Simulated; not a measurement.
# Ba2BiYO6, PBE: a self-consistent calculation at fixed positions

Program: an electronic-structure code (development build), plane waves with its own PAW datasets. The cell is strained, with displaced atoms. It was generated, and needn't be a real material.

## Input

Lengths are in Å, energies in eV and positions fractional. Keys for the starting density, mixing and convergence are left out.

```yaml
crystal:
  lattice:
    - [-0.038514, 4.182936, 4.155441]
    - [4.3641, -0.153412, 4.270339]
    - [4.229155, 4.16289, -0.018468]
  atoms:
    - { symbol: Ba, position: [0.256636, 0.248634, 0.239977] }
    - { symbol: Ba, position: [0.757606, 0.766493, 0.732624] }
    - { symbol: Bi, position: [0.99445, 0.999061, 0.008577] }
    - { symbol: "Y", position: [0.496758, 0.498684, 0.509576] }
    - { symbol: O, position: [0.767598, 0.23666, 0.238815] }
    - { symbol: O, position: [0.258981, 0.742594, 0.240179] }
    - { symbol: O, position: [0.253015, 0.756002, 0.739463] }
    - { symbol: O, position: [0.742192, 0.249665, 0.754761] }
    - { symbol: O, position: [0.234549, 0.222694, 0.775905] }
    - { symbol: O, position: [0.743361, 0.777595, 0.260304] }
kpoints:
  mp_grid: { grid: [4, 4, 4], shift: [0.0, 0.0, 0.5] }
magnetization:
  spin_polarized: false
scf:
  occupations: { method: fermi_dirac }
  lower_state_search: "off"
hamiltonian:
  pseudopotentials: { kind: paw }
  xc: pbe
basis:
  ecutwfc: 420
```

## Result

- Free energy: -31557.3993 eV per cell, -3155.7399 eV per atom (its zero depends on the PAW datasets)
- Energy extrapolated to zero smearing: -31557.3993 eV per cell
- Valence electrons: 82
- k-points at the start of the run: 32
- Spin: not polarised

Electrons near each atom are the smooth valence density's integral over a sphere (radii in Å: Ba 1.40, Bi 1.40, Y 1.40, O 0.95). The spheres may overlap, only waves up to 11 Å⁻¹ are summed, and the values aren't ionic charges.

| Atom | Electrons |
|---|---|
| Ba 1 | 7.36 |
| Ba 2 | 7.36 |
| Bi 3 | 13.42 |
| Y 4 | 9.33 |
| O 5 | 5.71 |
| O 6 | 5.69 |
| O 7 | 5.67 |
| O 8 | 5.70 |
| O 9 | 5.74 |
| O 10 | 5.72 |

Long-wave Fourier components of the smooth valence density, as the integral over the cell of the density times exp(-iG·r), in electrons:

| h k l | d, Å | Re | Im |
|---|---|---|---|
| 0 1 0 | 5.076 | 6.40 | -0.02 |
| 1 0 0 | 4.896 | 3.52 | 0.20 |
| 0 0 1 | 4.869 | 4.03 | -0.20 |
| 1 1 1 | 4.839 | 4.82 | 0.03 |
| 0 1 1 | 4.312 | 17.0 | -3.08 |
| 1 0 1 | 4.245 | 17.0 | -1.52 |
| 1 1 0 | 4.220 | 17.4 | 0.71 |
| 1 -1 0 | 3.088 | 11.3 | 2.04 |
| 1 2 1 | 3.049 | 11.6 | -0.04 |
| 0 1 -1 | 3.040 | 11.2 | -1.59 |
| 1 0 -1 | 2.984 | 10.8 | -0.40 |
| 1 1 2 | 2.967 | 10.4 | -3.22 |
| 2 1 1 | 2.948 | 10.6 | -1.08 |
| 0 2 1 | 2.645 | 2.40 | -0.51 |

This state isn't known to be the ground state.
